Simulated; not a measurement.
# HSiBCaCl5K5, PBE: a self-consistent calculation at fixed positions

Program: an electronic-structure code (development build), plane waves with its own PAW datasets. The cell is a stack of two films. It was generated, and needn't be a real material.

## Input

Lengths are in Å, energies in eV and positions fractional. Keys for the starting density, mixing and convergence are left out.

```yaml
crystal:
  lattice:
    - [4.194461, -0.019812, -0.023788]
    - [0.021314, -4.43564, 0.002386]
    - [-0.116852, -0.010894, 20.424405]
  atoms:
    - { symbol: H, position: [0.583448, 0.165359, 0.124474] }
    - { symbol: Si, position: [0.559928, 0.676528, 0.023368] }
    - { symbol: B, position: [0.57731, 0.830282, 0.122872] }
    - { symbol: Ca, position: [0.093666, 0.246908, 0.073848] }
    - { symbol: Cl, position: [0.900484, 0.328066, 0.239859] }
    - { symbol: Cl, position: [0.420133, 0.84436, 0.410312] }
    - { symbol: Cl, position: [0.901148, 0.325495, 0.573329] }
    - { symbol: Cl, position: [0.409461, 0.841971, 0.744307] }
    - { symbol: Cl, position: [0.926897, 0.320409, 0.908991] }
    - { symbol: K, position: [0.403193, 0.83756, 0.237358] }
    - { symbol: K, position: [0.893484, 0.335498, 0.405404] }
    - { symbol: K, position: [0.421293, 0.825445, 0.573897] }
    - { symbol: K, position: [0.926108, 0.337232, 0.739714] }
    - { symbol: K, position: [0.395267, 0.834679, 0.90839] }
kpoints:
  mp_grid: { grid: [4, 4, 1], shift: [0.5, 0.5, 0.5] }
magnetization:
  spin_polarized: false
scf:
  occupations: { method: fermi_dirac }
  lower_state_search: "off"
hamiltonian:
  pseudopotentials: { kind: paw }
  xc: pbe
basis:
  ecutwfc: 420
```

## Result

- Free energy: -15725.6081 eV per cell, -1123.2577 eV per atom (its zero depends on the PAW datasets)
- Energy extrapolated to zero smearing: -15725.5931 eV per cell
- Valence electrons: 98
- k-points at the start of the run: 8
- Spin: not polarised

Electrons near each atom are the smooth valence density's integral over a sphere (radii in Å: H 0.66, Si 1.40, B 1.15, Ca 1.40, Cl 1.28, K 1.40). The spheres may overlap, only waves up to 11 Å⁻¹ are summed, and the values aren't ionic charges.

| Atom | Electrons |
|---|---|
| H 1 | 0.64 |
| Si 2 | 3.15 |
| B 3 | 2.46 |
| Ca 4 | 8.37 |
| Cl 5 | 6.22 |
| Cl 6 | 6.23 |
| Cl 7 | 6.23 |
| Cl 8 | 6.23 |
| Cl 9 | 6.22 |
| K 10 | 7.91 |
| K 11 | 7.84 |
| K 12 | 7.84 |
| K 13 | 7.84 |
| K 14 | 7.94 |

Long-wave Fourier components of the smooth valence density, as its integral over the cell times exp(-iG·r), in electrons:

| h k l | d, Å | Re | Im |
|---|---|---|---|
| 0 0 1 | 20.423 | 1.73 | -0.77 |
| 0 0 2 | 10.212 | 0.49 | -0.51 |
| 0 0 3 | 6.808 | -1.13 | 1.27 |
| 0 0 4 | 5.106 | 0.86 | 3.68 |
| 0 1 0 | 4.436 | 2.24 | -3.44 |
| 0 1 1 | 4.335 | -0.76 | -3.74 |
| 0 1 -1 | 4.333 | 2.85 | -1.29 |
| 1 0 0 | 4.194 | 0.11 | -2.59 |
| 1 0 -1 | 4.118 | 1.16 | -5.09 |
| 1 0 1 | 4.099 | 1.91 | -3.89 |
| 0 0 5 | 4.085 | 3.55 | 4.30 |
| 0 1 2 | 4.070 | -3.00 | -2.53 |
| 0 1 -2 | 4.067 | 2.18 | -0.15 |
| 1 0 -2 | 3.895 | 1.73 | -1.00 |

This state isn't known to be the ground state.
